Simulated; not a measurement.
# CdO2, r2SCAN: a self-consistent calculation at fixed positions

Program: an electronic-structure code (development build), plane waves with its own PAW datasets. The cell is a known structure type with other elements put in, then strained and with its atoms displaced. It was generated, and needn't be a real material.

## Input

Lengths are in Å, energies in eV and positions fractional. Keys for the starting density, mixing and convergence are left out.

```yaml
crystal:
  lattice:
    - [2.195379, 2.717198, -0.008023]
    - [2.209618, -2.728858, -0.011142]
    - [1.111817, -0.004812, -3.419599]
  atoms:
    - { symbol: Cd, position: [0.045598, 0.999617, 0.984799] }
    - { symbol: O, position: [0.451604, 0.477054, 0.726035] }
    - { symbol: O, position: [0.556224, 0.545741, 0.288955] }
kpoints:
  mp_grid: { grid: [5, 5, 5], shift: [0.0, 0.0, 0.5] }
magnetization:
  spin_polarized: false
scf:
  occupations: { method: fermi_dirac }
  lower_state_search: "off"
hamiltonian:
  pseudopotentials: { kind: paw }
  xc: r2scan
basis:
  ecutwfc: 500
```

## Result

- Free energy: -9400.5246 eV per cell, -3133.5082 eV per atom (its zero depends on the PAW datasets)
- Energy extrapolated to zero smearing: -9400.5244 eV per cell
- Valence electrons: 32
- k-points at the start of the run: 63
- Spin: not polarised

Electrons near each atom are the smooth valence density's integral over a sphere (radii in Å: Cd 1.40, O 0.95). The spheres may overlap, only waves up to 11 Å⁻¹ are summed, and the values aren't ionic charges.

| Atom | Electrons |
|---|---|
| Cd 1 | 18.99 |
| O 2 | 5.71 |
| O 3 | 5.65 |

Long-wave Fourier components of the smooth valence density, as its integral over the cell times exp(-iG·r), in electrons:

| h k l | d, Å | Re | Im |
|---|---|---|---|
| 0 0 1 | 3.415 | 12.7 | 1.45 |
| 0 1 0 | 3.325 | 5.16 | 0.68 |
| 1 0 0 | 3.310 | 4.84 | -3.80 |
| 0 1 1 | 2.750 | 15.8 | 0.84 |
| 1 0 1 | 2.739 | 16.5 | -2.68 |
| 1 -1 0 | 2.723 | 20.0 | -3.18 |
| 0 1 -1 | 2.131 | 9.79 | -0.91 |
| 1 -1 -1 | 2.130 | 8.90 | -3.81 |
| 1 0 -1 | 2.128 | 8.31 | -3.77 |
| 1 -1 1 | 2.128 | 8.00 | -1.91 |
| 1 1 1 | 2.101 | 5.64 | -1.26 |
| 1 1 0 | 2.092 | 14.7 | -3.26 |
| 0 0 2 | 1.707 | 2.50 | 1.87 |
| 0 1 2 | 1.701 | 11.4 | 0.73 |

This state isn't known to be the ground state.
